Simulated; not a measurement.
# HInGaCa, r2SCAN: a self-consistent calculation at fixed positions

Program: an electronic-structure code (development build), plane waves with its own PAW datasets. The cell is a known structure type with other elements put in, then strained and with its atoms displaced. It was generated, and needn't be a real material.

## Input

Lengths are in Å, energies in eV and positions fractional. Keys for the starting density, mixing and convergence are left out.

```yaml
crystal:
  lattice:
    - [2.246618, 3.709942, 0.019069]
    - [-2.011993, 3.574481, -0.067249]
    - [0.097787, -0.031513, 5.024442]
  atoms:
    - { symbol: H, position: [0.648582, 0.664474, 0.972577] }
    - { symbol: In, position: [0.352429, 0.32794, 0.464842] }
    - { symbol: Ga, position: [0.683117, 0.646457, 0.617068] }
    - { symbol: Ca, position: [0.004933, 0.967677, 0.980678] }
kpoints:
  mp_grid: { grid: [5, 5, 4], shift: [0.0, 0.0, 0.5] }
magnetization:
  spin_polarized: false
scf:
  occupations: { method: fermi_dirac }
  lower_state_search: "off"
hamiltonian:
  pseudopotentials: { kind: paw }
  xc: r2scan
basis:
  ecutwfc: 500
```

## Result

- Free energy: -11240.6799 eV per cell, -2810.1700 eV per atom (its zero depends on the PAW datasets)
- Energy extrapolated to zero smearing: -11240.6450 eV per cell
- Valence electrons: 37
- k-points at the start of the run: 50
- Spin: not polarised

Electrons near each atom are the smooth valence density's integral over a sphere (radii in Å: H 0.66, In 1.40, Ga 1.40, Ca 1.40). The spheres may overlap, only waves up to 11 Å⁻¹ are summed, and the values aren't ionic charges.

| Atom | Electrons |
|---|---|
| H 1 | 0.65 |
| In 2 | 11.70 |
| Ga 3 | 12.31 |
| Ca 4 | 8.39 |

Long-wave Fourier components of the smooth valence density, as its integral over the cell times exp(-iG·r), in electrons:

| h k l | d, Å | Re | Im |
|---|---|---|---|
| 0 0 1 | 5.021 | -10.0 | 6.30 |
| 1 0 0 | 3.776 | -3.51 | 2.49 |
| 1 1 0 | 3.636 | -2.55 | -0.40 |
| 0 1 0 | 3.570 | -4.33 | 2.16 |
| 1 0 1 | 3.060 | 5.39 | -0.68 |
| 1 0 -1 | 2.978 | 19.1 | 0.95 |
| 0 1 -1 | 2.968 | 19.0 | 5.08 |
| 1 1 -1 | 2.966 | 4.61 | 1.15 |
| 1 1 1 | 2.925 | 18.0 | -1.96 |
| 0 1 1 | 2.855 | 5.75 | 0.39 |
| 0 0 2 | 2.510 | 11.7 | -4.14 |
| 2 1 0 | 2.167 | 16.9 | -0.97 |
| 1 -1 0 | 2.125 | 16.4 | -3.30 |
| 1 0 2 | 2.118 | 8.65 | -0.28 |

This state isn't known to be the ground state.
